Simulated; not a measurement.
# H4Y4C2, PBEsol: a self-consistent calculation at fixed positions

Program: an electronic-structure code (development build), plane waves with its own PAW datasets. The cell is disordered. It was generated, and needn't be a real material.

## Input

Lengths are in Å, energies in eV and positions fractional. Keys for the starting density, mixing and convergence are left out.

```yaml
crystal:
  lattice:
    - [4.263866, 0.469148, -0.296084]
    - [-0.111196, 5.356212, 0.560423]
    - [-0.379571, -0.378378, 6.372763]
  atoms:
    - { symbol: H, position: [0.507174, 0.056133, 0.427172] }
    - { symbol: H, position: [0.166019, 0.064981, 0.440527] }
    - { symbol: H, position: [0.292761, 0.440796, 0.124225] }
    - { symbol: H, position: [0.029291, 0.214111, 0.724497] }
    - { symbol: "Y", position: [0.946931, 0.747747, 0.759394] }
    - { symbol: "Y", position: [0.512697, 0.210416, 0.899112] }
    - { symbol: "Y", position: [0.414683, 0.486631, 0.46602] }
    - { symbol: "Y", position: [0.844429, 0.824733, 0.240908] }
    - { symbol: C, position: [0.796827, 0.288335, 0.254079] }
    - { symbol: C, position: [0.845181, 0.137544, 0.519343] }
kpoints:
  mp_grid: { grid: [4, 4, 3], shift: [0.0, 0.5, 0.5] }
magnetization:
  spin_polarized: false
scf:
  occupations: { method: gaussian, width: 0.0642 }
  lower_state_search: "off"
hamiltonian:
  pseudopotentials: { kind: paw }
  xc: pbesol
total_charge: 1
basis:
  ecutwfc: 420
```

## Result

- Free energy: -15740.0126 eV per cell, -1574.0013 eV per atom (its zero depends on the PAW datasets)
- Energy extrapolated to zero smearing: -15740.0078 eV per cell
- Valence electrons: 55
- k-points at the start of the run: 24
- Spin: not polarised

Electrons near each atom are the smooth valence density's integral over a sphere (radii in Å: H 0.66, Y 1.40, C 1.06). The spheres may overlap, only waves up to 11 Å⁻¹ are summed, and the values aren't ionic charges.

| Atom | Electrons |
|---|---|
| H 1 | 0.56 |
| H 2 | 0.55 |
| H 3 | 0.58 |
| H 4 | 0.60 |
| Y 5 | 8.88 |
| Y 6 | 8.91 |
| Y 7 | 9.02 |
| Y 8 | 8.99 |
| C 9 | 3.44 |
| C 10 | 3.61 |

Long-wave Fourier components of the smooth valence density, as its integral over the cell times exp(-iG·r), in electrons:

| h k l | d, Å | Re | Im |
|---|---|---|---|
| 0 0 1 | 6.327 | -5.19 | -0.29 |
| 0 1 0 | 5.360 | -0.30 | -0.68 |
| 1 0 0 | 4.245 | 0.14 | 9.17 |
| 0 1 1 | 4.211 | 5.57 | -1.22 |
| 0 1 -1 | 3.978 | 3.89 | -1.77 |
| 1 0 -1 | 3.775 | -4.91 | 1.54 |
| 1 1 0 | 3.480 | 3.36 | 19.4 |
| 1 0 1 | 3.319 | 3.01 | 1.68 |
| 1 -1 0 | 3.194 | 8.18 | -5.69 |
| 0 0 2 | 3.164 | -4.14 | 7.04 |
| 1 1 -1 | 3.152 | -4.24 | 4.61 |
| 1 -1 -1 | 3.024 | -11.8 | -4.49 |
| 1 1 1 | 2.956 | -9.71 | 0.36 |
| 0 1 2 | 2.796 | 0.43 | -10.1 |

This state isn't known to be the ground state.
